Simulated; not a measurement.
# O2S5TeNa6P2, a composed functional: a self-consistent calculation at fixed positions

Program: an electronic-structure code (development build), plane waves with its own PAW datasets. The cell is a crystal's, with a point defect. It was generated, and needn't be a real material.

## Input

Lengths are in Å, energies in eV and positions fractional. Keys for the starting density, mixing and convergence are left out.

```yaml
crystal:
  lattice:
    - [4.939873, 6.003777, -0.181745]
    - [4.967271, -6.026345, 0.0207]
    - [0.100454, 0.104013, -6.04096]
  atoms:
    - { symbol: O, position: [0.809257, 0.237059, 0.408441] }
    - { symbol: O, position: [0.192851, 0.813169, 0.89597] }
    - { symbol: S, position: [0.623241, 0.382183, 0.726365] }
    - { symbol: Te, position: [0.401221, 0.618277, 0.205255] }
    - { symbol: Na, position: [0.328295, 0.083852, 0.7298] }
    - { symbol: Na, position: [0.663688, 0.916595, 0.276756] }
    - { symbol: Na, position: [0.900315, 0.696868, 0.737036] }
    - { symbol: Na, position: [0.082239, 0.305854, 0.260222] }
    - { symbol: S, position: [0.674999, 0.929587, 0.769618] }
    - { symbol: S, position: [0.264704, 0.052401, 0.274554] }
    - { symbol: S, position: [0.023193, 0.311639, 0.761757] }
    - { symbol: S, position: [0.971476, 0.714512, 0.272521] }
    - { symbol: P, position: [0.776042, 0.188582, 0.639898] }
    - { symbol: P, position: [0.222311, 0.818037, 0.133317] }
    - { symbol: Na, position: [0.342567, 0.630847, 0.718919] }
    - { symbol: Na, position: [0.603442, 0.363073, 0.210732] }
kpoints:
  mp_grid: { grid: [3, 3, 3], shift: [0.5, 0.5, 0.0] }
magnetization:
  spin_polarized: false
scf:
  occupations: { method: fermi_dirac }
  lower_state_search: "off"
hamiltonian:
  pseudopotentials: { kind: paw }
  xc: { exchange: r2scan, correlation: pbe }
basis:
  ecutwfc: 500
```

## Result

- Free energy: -23125.1652 eV per cell, -1445.3228 eV per atom (its zero depends on the PAW datasets)
- Energy extrapolated to zero smearing: -23125.1652 eV per cell
- Valence electrons: 122
- k-points at the start of the run: 14
- Spin: not polarised

Electrons near each atom are the smooth valence density's integral over a sphere (radii in Å: O 0.95, S 1.32, Te 1.40, Na 1.40, P 1.39). The spheres may overlap, only waves up to 11 Å⁻¹ are summed, and the values aren't ionic charges.

| Atom | Electrons |
|---|---|
| O 1 | 6.01 |
| O 2 | 6.01 |
| S 3 | 5.43 |
| Te 4 | 14.37 |
| Na 5 | 8.22 |
| Na 6 | 8.23 |
| Na 7 | 8.21 |
| Na 8 | 8.29 |
| S 9 | 5.37 |
| S 10 | 5.57 |
| S 11 | 5.40 |
| S 12 | 5.45 |
| P 13 | 6.72 |
| P 14 | 6.95 |
| Na 15 | 8.27 |
| Na 16 | 8.24 |

Long-wave Fourier components of the smooth valence density, as its integral over the cell times exp(-iG·r), in electrons:

| h k l | d, Å | Re | Im |
|---|---|---|---|
| 0 1 0 | 7.665 | -4.37 | 6.38 |
| 1 0 0 | 7.624 | -7.73 | -6.49 |
| 0 0 1 | 6.036 | -0.66 | -7.67 |
| 1 -1 0 | 6.012 | -10.3 | 6.84 |
| 1 1 0 | 4.952 | 14.3 | -2.76 |
| 1 0 1 | 4.845 | -3.70 | -4.94 |
| 0 1 1 | 4.751 | -5.83 | 17.5 |
| 0 1 -1 | 4.733 | 0.67 | 5.98 |
| 1 0 -1 | 4.628 | -3.66 | -18.5 |
| 1 -1 1 | 4.334 | 17.1 | -9.16 |
| 1 -1 -1 | 4.189 | -14.0 | 0.36 |
| 1 1 1 | 3.892 | 2.54 | -8.63 |
| 0 2 0 | 3.832 | -17.1 | -2.84 |
| 2 0 0 | 3.812 | -9.17 | 5.02 |

This state isn't known to be the ground state.
